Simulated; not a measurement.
# Ir2Nb6, PBE: a self-consistent calculation at fixed positions

Program: an electronic-structure code (development build), plane waves with its own PAW datasets. The cell matches entry 1523690 of the Crystallography Open Database, at 1.011 times its volume per atom.

## Input

Lengths are in Å, energies in eV and positions fractional. Keys for the starting density, mixing and convergence are left out.

```yaml
crystal:
  lattice:
    - [5.15269884, 0.0, 0.0]
    - [0.0, 5.15269884, 0.0]
    - [0.0, 0.0, 5.15269884]
  atoms:
    - { symbol: Ir, position: [0.0, 0.0, 0.0] }
    - { symbol: Ir, position: [0.5, 0.5, 0.5] }
    - { symbol: Nb, position: [0.25, 0.0, 0.5] }
    - { symbol: Nb, position: [0.5, 0.75, 0.0] }
    - { symbol: Nb, position: [0.75, 0.0, 0.5] }
    - { symbol: Nb, position: [0.5, 0.25, 0.0] }
    - { symbol: Nb, position: [0.0, 0.5, 0.75] }
    - { symbol: Nb, position: [0.0, 0.5, 0.25] }
kpoints:
  mp_grid: { grid: [4, 4, 4], shift: [0.5, 0.5, 0.5] }
magnetization:
  spin_polarized: true
scf:
  occupations: { method: cold, width: 0.1951 }
hamiltonian:
  pseudopotentials: { kind: paw }
  xc: pbe
basis:
  ecutwfc: 420
```

## Result

- Free energy: -51187.6123 eV per cell, -6398.4515 eV per atom (its zero depends on the PAW datasets)
- Energy extrapolated to zero smearing: -51187.6075 eV per cell
- Valence electrons: 112
- k-points at the start of the run: 4
- Spin: collinear, with every site's spin moment under 0.01 μB

Electrons near each atom are the smooth valence density's integral over a sphere (radii in Å: Ir 1.40, Nb 1.40). The spheres may overlap, only waves up to 11 Å⁻¹ are summed, and the values aren't ionic charges.

| Atom | Electrons |
|---|---|
| Ir 1 | 16.07 |
| Ir 2 | 16.07 |
| Nb 3 | 11.52 |
| Nb 4 | 11.52 |
| Nb 5 | 11.52 |
| Nb 6 | 11.52 |
| Nb 7 | 11.52 |
| Nb 8 | 11.52 |

Long-wave Fourier components of the smooth valence density, as its integral over the cell times exp(-iG·r), in electrons:

| h k l | d, Å | Re | Im |
|---|---|---|---|
| 0 1 1 | 3.643 | 6.96 | 0.00 |
| 0 1 -1 | 3.643 | 6.96 | 0.00 |
| 1 0 1 | 3.643 | 6.96 | 0.00 |
| 1 0 -1 | 3.643 | 6.96 | 0.00 |
| 1 1 0 | 3.643 | 6.96 | 0.00 |
| 1 -1 0 | 3.643 | 6.96 | 0.00 |
| 0 0 2 | 2.576 | 28.2 | 0.00 |
| 0 2 0 | 2.576 | 28.2 | 0.00 |
| 2 0 0 | 2.576 | 28.2 | 0.00 |
| 0 1 2 | 2.304 | 18.9 | 0.00 |
| 0 1 -2 | 2.304 | 18.9 | 0.00 |
| 0 2 1 | 2.304 | -18.9 | 0.00 |
| 0 2 -1 | 2.304 | -18.9 | 0.00 |
| 1 0 2 | 2.304 | -18.9 | 0.00 |

This state isn't known to be the ground state.
